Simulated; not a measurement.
# Cu4Bi4S8, r2SCAN: a self-consistent calculation at fixed positions

Program: an electronic-structure code (development build), plane waves with its own PAW datasets. The cell is a slab in vacuum. It was generated, and needn't be a real material.

## Input

Lengths are in Å, energies in eV and positions fractional. Keys for the starting density, mixing and convergence are left out.

```yaml
crystal:
  lattice:
    - [14.287127, 0.0, 0.0]
    - [0.191111, -3.904919, 0.0]
    - [0.0, 0.0, 21.88371441]
  atoms:
    - { symbol: Cu, position: [0.182952, 0.765831, 0.42890818] }
    - { symbol: Cu, position: [0.671518, 0.233019, 0.43935539] }
    - { symbol: Cu, position: [0.333896, 0.770495, 0.57693323] }
    - { symbol: Cu, position: [0.81892, 0.260942, 0.58242109] }
    - { symbol: Bi, position: [0.045386, 0.323521, 0.57516398] }
    - { symbol: Bi, position: [0.561809, 0.788618, 0.5812553] }
    - { symbol: Bi, position: [0.435415, 0.263523, 0.4416649] }
    - { symbol: Bi, position: [0.936453, 0.755277, 0.43791176] }
    - { symbol: S, position: [0.09377, 0.279683, 0.40559325] }
    - { symbol: S, position: [0.599822, 0.780338, 0.46445574] }
    - { symbol: S, position: [0.398566, 0.281634, 0.54539976] }
    - { symbol: S, position: [0.912076, 0.77242, 0.59472943] }
    - { symbol: S, position: [0.191516, 0.750186, 0.53830583] }
    - { symbol: S, position: [0.681693, 0.289297, 0.61158331] }
    - { symbol: S, position: [0.316579, 0.764298, 0.38841669] }
    - { symbol: S, position: [0.821607, 0.259439, 0.46716218] }
kpoints:
  mp_grid: { grid: [2, 5, 1], shift: [0.5, 0.0, 0.0] }
magnetization:
  spin_polarized: false
scf:
  occupations: { method: fermi_dirac }
  lower_state_search: "off"
hamiltonian:
  pseudopotentials: { kind: paw }
  xc: r2scan
efield:
  axis: 3
  dipole_correction: true
basis:
  ecutwfc: 500
```

## Result

- Free energy: -83415.6484 eV per cell, -5213.4780 eV per atom (its zero depends on the PAW datasets)
- Energy extrapolated to zero smearing: -83415.5112 eV per cell
- Valence electrons: 184
- k-points at the start of the run: 5
- Spin: not polarised

Electrons near each atom are the smooth valence density's integral over a sphere (radii in Å: Cu 1.40, Bi 1.40, S 1.32). The spheres may overlap, only waves up to 11 Å⁻¹ are summed, and the values aren't ionic charges.

| Atom | Electrons |
|---|---|
| Cu 1 | 18.70 |
| Cu 2 | 18.65 |
| Cu 3 | 18.66 |
| Cu 4 | 18.77 |
| Bi 5 | 12.62 |
| Bi 6 | 12.68 |
| Bi 7 | 12.76 |
| Bi 8 | 12.63 |
| S 9 | 5.19 |
| S 10 | 5.44 |
| S 11 | 5.57 |
| S 12 | 5.36 |
| S 13 | 5.30 |
| S 14 | 5.44 |
| S 15 | 5.29 |
| S 16 | 5.41 |

Long-wave Fourier components of the smooth valence density, as its integral over the cell times exp(-iG·r), in electrons:

| h k l | d, Å | Re | Im |
|---|---|---|---|
| 0 0 1 | 21.884 | -163 | 6.49 |
| 1 0 0 | 14.270 | -1.89 | 1.03 |
| 1 0 1 | 11.953 | -6.92 | -2.23 |
| 1 0 -1 | 11.953 | 11.5 | 0.27 |
| 0 0 2 | 10.942 | 107 | -9.01 |
| 1 0 2 | 8.683 | 9.00 | 2.78 |
| 1 0 -2 | 8.683 | -15.6 | -0.92 |
| 0 0 3 | 7.295 | -36.0 | 5.44 |
| 2 0 0 | 7.135 | -10.9 | 3.82 |
| 2 0 1 | 6.784 | -2.64 | -1.39 |
| 2 0 -1 | 6.784 | 21.2 | -4.93 |
| 1 0 3 | 6.495 | -2.40 | -2.50 |
| 1 0 -3 | 6.495 | 11.5 | 0.39 |
| 2 0 2 | 5.977 | 16.9 | -1.62 |

This state isn't known to be the ground state.
